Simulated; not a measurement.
# Mn2Sb3O12, a composed functional: a self-consistent calculation at fixed positions

Program: an electronic-structure code (development build), plane waves with its own PAW datasets. The cell is a crystal's, with a point defect. It was generated, and needn't be a real material.

## Input

Lengths are in Å, energies in eV and positions fractional. Keys for the starting density, mixing and convergence are left out.

```yaml
crystal:
  lattice:
    - [5.212693, 0.047762, 0.055626]
    - [-2.515161, 4.427797, 4.658692]
    - [2.614795, -4.466736, 4.751973]
  atoms:
    - { symbol: Mn, position: [0.005886, 0.996307, 0.003629] }
    - { symbol: Mn, position: [0.005077, 0.502636, 0.494582] }
    - { symbol: Sb, position: [0.337201, 0.586806, 0.920933] }
    - { symbol: Sb, position: [0.670669, 0.4078, 0.085716] }
    - { symbol: Sb, position: [0.671119, 0.915474, 0.59126] }
    - { symbol: O, position: [0.353327, 0.136214, 0.13463] }
    - { symbol: O, position: [0.355349, 0.625132, 0.630571] }
    - { symbol: O, position: [0.997939, 0.813338, 0.462469] }
    - { symbol: O, position: [0.994077, 0.299963, 0.950516] }
    - { symbol: O, position: [0.637361, 0.960338, 0.316966] }
    - { symbol: O, position: [0.658676, 0.468352, 0.809075] }
    - { symbol: O, position: [0.993641, 0.685269, 0.057763] }
    - { symbol: O, position: [0.995025, 0.184068, 0.54054] }
    - { symbol: O, position: [0.641054, 0.369151, 0.36949] }
    - { symbol: O, position: [0.636238, 0.866965, 0.871907] }
    - { symbol: O, position: [0.355422, 0.543039, 0.188987] }
    - { symbol: O, position: [0.355839, 0.046839, 0.683551] }
kpoints:
  mp_grid: { grid: [4, 3, 3], shift: [0.0, 0.0, 0.0] }
magnetization:
  spin_polarized: false
scf:
  occupations: { method: fermi_dirac }
  lower_state_search: "off"
hamiltonian:
  pseudopotentials: { kind: paw }
  xc:
    exchange: { pbe: { weight: 1.0, kappa: 0.969, mu: 0.1972 } }
    correlation: lyp
basis:
  ecutwfc: 420
```

## Result

- Free energy: -33961.0037 eV per cell, -1997.7061 eV per atom (its zero depends on the PAW datasets)
- Energy extrapolated to zero smearing: -33960.6824 eV per cell
- Valence electrons: 147
- k-points at the start of the run: 19
- Spin: not polarised

Electrons near each atom are the smooth valence density's integral over a sphere (radii in Å: Mn 1.40, Sb 1.40, O 0.95). The spheres may overlap, only waves up to 11 Å⁻¹ are summed, and the values aren't ionic charges.

| Atom | Electrons |
|---|---|
| Mn 1 | 13.85 |
| Mn 2 | 13.86 |
| Sb 3 | 13.83 |
| Sb 4 | 13.86 |
| Sb 5 | 13.87 |
| O 6 | 5.51 |
| O 7 | 5.67 |
| O 8 | 5.52 |
| O 9 | 5.70 |
| O 10 | 5.42 |
| O 11 | 5.71 |
| O 12 | 5.72 |
| O 13 | 5.49 |
| O 14 | 5.50 |
| O 15 | 5.76 |
| O 16 | 5.72 |
| O 17 | 5.45 |

Long-wave Fourier components of the smooth valence density, as its integral over the cell times exp(-iG·r), in electrons:

| h k l | d, Å | Re | Im |
|---|---|---|---|
| 0 0 1 | 6.509 | 10.6 | 5.35 |
| 0 1 0 | 6.454 | -10.4 | 6.33 |
| 0 1 1 | 4.704 | -16.0 | 0.87 |
| 1 0 1 | 4.601 | -1.40 | -11.4 |
| 1 0 0 | 4.539 | 2.97 | 9.66 |
| 1 -1 0 | 4.518 | -0.06 | 10.4 |
| 0 1 -1 | 4.471 | 4.05 | -10.2 |
| 1 -1 1 | 4.466 | 1.01 | -8.54 |
| 1 1 1 | 3.290 | 36.2 | -10.1 |
| 1 0 2 | 3.276 | 35.2 | 6.20 |
| 0 0 2 | 3.255 | 35.4 | -9.11 |
| 1 -1 -1 | 3.244 | 35.1 | -8.75 |
| 0 2 0 | 3.227 | 34.8 | 6.73 |
| 1 1 0 | 3.226 | 8.11 | 4.20 |

This state isn't known to be the ground state.
